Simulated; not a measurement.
# Yb4Ge4Ir2, r2SCAN: a self-consistent calculation at fixed positions

Program: an electronic-structure code (development build), plane waves with its own PAW datasets. The cell is strained, with displaced atoms. It was generated, and needn't be a real material.

## Input

Lengths are in Å, energies in eV and positions fractional. Keys for the starting density, mixing and convergence are left out.

```yaml
crystal:
  lattice:
    - [-0.004931, 4.127931, 0.030314]
    - [5.101657, -2.069954, 0.052358]
    - [-0.722386, 1.999925, -8.96901]
  atoms:
    - { symbol: Yb, position: [0.176168, 0.266189, 0.872383] }
    - { symbol: Yb, position: [0.789322, 0.733586, 0.125277] }
    - { symbol: Ge, position: [0.36869, 0.240111, 0.547736] }
    - { symbol: Ge, position: [0.646294, 0.734299, 0.440405] }
    - { symbol: Ge, position: [0.489112, 0.859502, 0.883111] }
    - { symbol: Ge, position: [0.476015, 0.147839, 0.103241] }
    - { symbol: Ir, position: [0.251135, 0.897437, 0.34619] }
    - { symbol: Ir, position: [0.724533, 0.111625, 0.677925] }
    - { symbol: Yb, position: [0.035513, 0.708079, 0.678074] }
    - { symbol: Yb, position: [0.003184, 0.323749, 0.315494] }
kpoints:
  mp_grid: { grid: [5, 4, 2], shift: [0.0, 0.0, 0.5] }
magnetization:
  spin_polarized: false
scf:
  occupations: { method: gaussian, width: 0.0352 }
  lower_state_search: standard
hamiltonian:
  pseudopotentials: { kind: paw }
  xc: r2scan
basis:
  ecutwfc: 500
```

## Result

- Free energy: -96339.6669 eV per cell, -9633.9667 eV per atom (its zero depends on the PAW datasets)
- Energy extrapolated to zero smearing: -96339.6623 eV per cell
- Valence electrons: 186
- k-points at the start of the run: 20
- Spin: not polarised

Electrons near each atom are the smooth valence density's integral over a sphere (radii in Å: Yb 1.40, Ge 1.40, Ir 1.40). The spheres may overlap, only waves up to 11 Å⁻¹ are summed, and the values aren't ionic charges.

| Atom | Electrons |
|---|---|
| Yb 1 | 22.23 |
| Yb 2 | 22.17 |
| Ge 3 | 13.38 |
| Ge 4 | 13.37 |
| Ge 5 | 13.49 |
| Ge 6 | 13.30 |
| Ir 7 | 16.35 |
| Ir 8 | 16.35 |
| Yb 9 | 22.20 |
| Yb 10 | 22.19 |

Long-wave Fourier components of the smooth valence density, as its integral over the cell times exp(-iG·r), in electrons:

| h k l | d, Å | Re | Im |
|---|---|---|---|
| 0 0 1 | 8.973 | -7.79 | 1.02 |
| 0 1 0 | 5.077 | 17.8 | 0.43 |
| 0 1 -1 | 4.607 | -1.14 | -7.63 |
| 0 0 2 | 4.487 | -17.0 | 2.68 |
| 0 1 1 | 4.253 | 8.74 | 2.87 |
| 1 0 0 | 3.773 | 11.7 | -4.99 |
| 1 -1 1 | 3.761 | 9.49 | -1.60 |
| 1 -1 0 | 3.728 | 4.05 | -1.68 |
| 1 0 1 | 3.699 | 3.40 | 2.27 |
| 0 1 -2 | 3.529 | -17.4 | 1.41 |
| 1 0 -1 | 3.292 | -20.7 | 2.40 |
| 1 -1 2 | 3.257 | -21.8 | -7.41 |
| 0 1 2 | 3.217 | 20.6 | -0.67 |
| 1 -1 -1 | 3.194 | 13.9 | 11.1 |

This state isn't known to be the ground state.
